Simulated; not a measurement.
# Gd2O2, LDA +U: a self-consistent calculation at fixed positions

Program: an electronic-structure code (development build), plane waves with its own PAW datasets. The cell is strained, with displaced atoms. It was generated, and needn't be a real material.

## Input

Lengths are in Å, energies in eV and positions fractional. Keys for the starting density, mixing and convergence are left out.

```yaml
crystal:
  lattice:
    - [-2.781292, 0.000324, 2.738603]
    - [2.799868, 0.006757, 2.757179]
    - [0.006432, 5.602004, 0.007081]
  atoms:
    - { symbol: Gd, position: [0.014926, 0.02696, 0.008709], spin: 7.0 }
    - { symbol: Gd, position: [0.49347, 0.467924, 0.500141], spin: 7.0 }
    - { symbol: O, position: [0.991536, 0.5221, 0.243926], spin: 0.0 }
    - { symbol: O, position: [0.499518, 0.010745, 0.752759], spin: 0.0 }
kpoints:
  mp_grid: { grid: [5, 5, 3], shift: [0.0, 0.0, 0.0] }
magnetization:
  spin_polarized: true
scf:
  occupations: { method: fermi_dirac }
hamiltonian:
  pseudopotentials: { kind: paw }
  xc: lda
  hubbard:
    projectors: all-electron-ortho-atomic
    sites: [{ species: Gd, l: f, u_eff: 2.9 }, { species: O, l: p, u_eff: 0.0 }]
    v: [{ species: [Gd, O], l: [f, p], v: 1.34, r_cut: 2.74 }]
basis:
  ecutwfc: 420
```

## Result

- Free energy: -19369.1799 eV per cell, -4842.2950 eV per atom (its zero depends on the PAW datasets)
- Energy extrapolated to zero smearing: -19369.1358 eV per cell
- Valence electrons: 48
- k-points at the start of the run: 38
- Spin: collinear
- Total spin moment of the cell: about 15.2 μB

Electrons near each atom are the smooth valence density's integral over a sphere (radii in Å: Gd 1.40, O 0.95). The spheres may overlap, only waves up to 11 Å⁻¹ are summed, and the values aren't ionic charges. The spin moments are the program's own, from other spheres that don't overlap.

| Atom | Electrons | Spin moment, μB |
|---|---|---|
| Gd 1 | 15.68 | 6.92 |
| Gd 2 | 15.67 | 6.89 |
| O 3 | 5.59 | 0.00 |
| O 4 | 5.58 | -0.01 |

Long-wave Fourier components of the smooth valence density, as its integral over the cell times exp(-iG·r), in electrons:

| h k l | d, Å | Re | Im |
|---|---|---|---|
| 0 0 1 | 5.602 | 0.29 | -0.80 |
| 0 1 0 | 3.929 | 0.14 | -4.30 |
| 1 0 0 | 3.903 | -0.07 | -1.44 |
| 0 1 1 | 3.222 | 22.4 | 9.06 |
| 0 1 -1 | 3.212 | 20.6 | -8.34 |
| 1 0 1 | 3.203 | 22.2 | -10.5 |
| 1 0 -1 | 3.202 | 21.8 | 9.36 |
| 0 0 2 | 2.801 | 10.9 | -1.28 |
| 1 -1 0 | 2.791 | 10.8 | -1.98 |
| 1 1 0 | 2.748 | 10.1 | 0.45 |
| 1 -1 -1 | 2.500 | 0.30 | 2.55 |
| 1 -1 1 | 2.495 | -0.57 | 1.51 |
| 1 1 1 | 2.470 | -0.31 | -4.75 |
| 1 1 -1 | 2.465 | -0.22 | -3.86 |

This state isn't known to be the ground state.
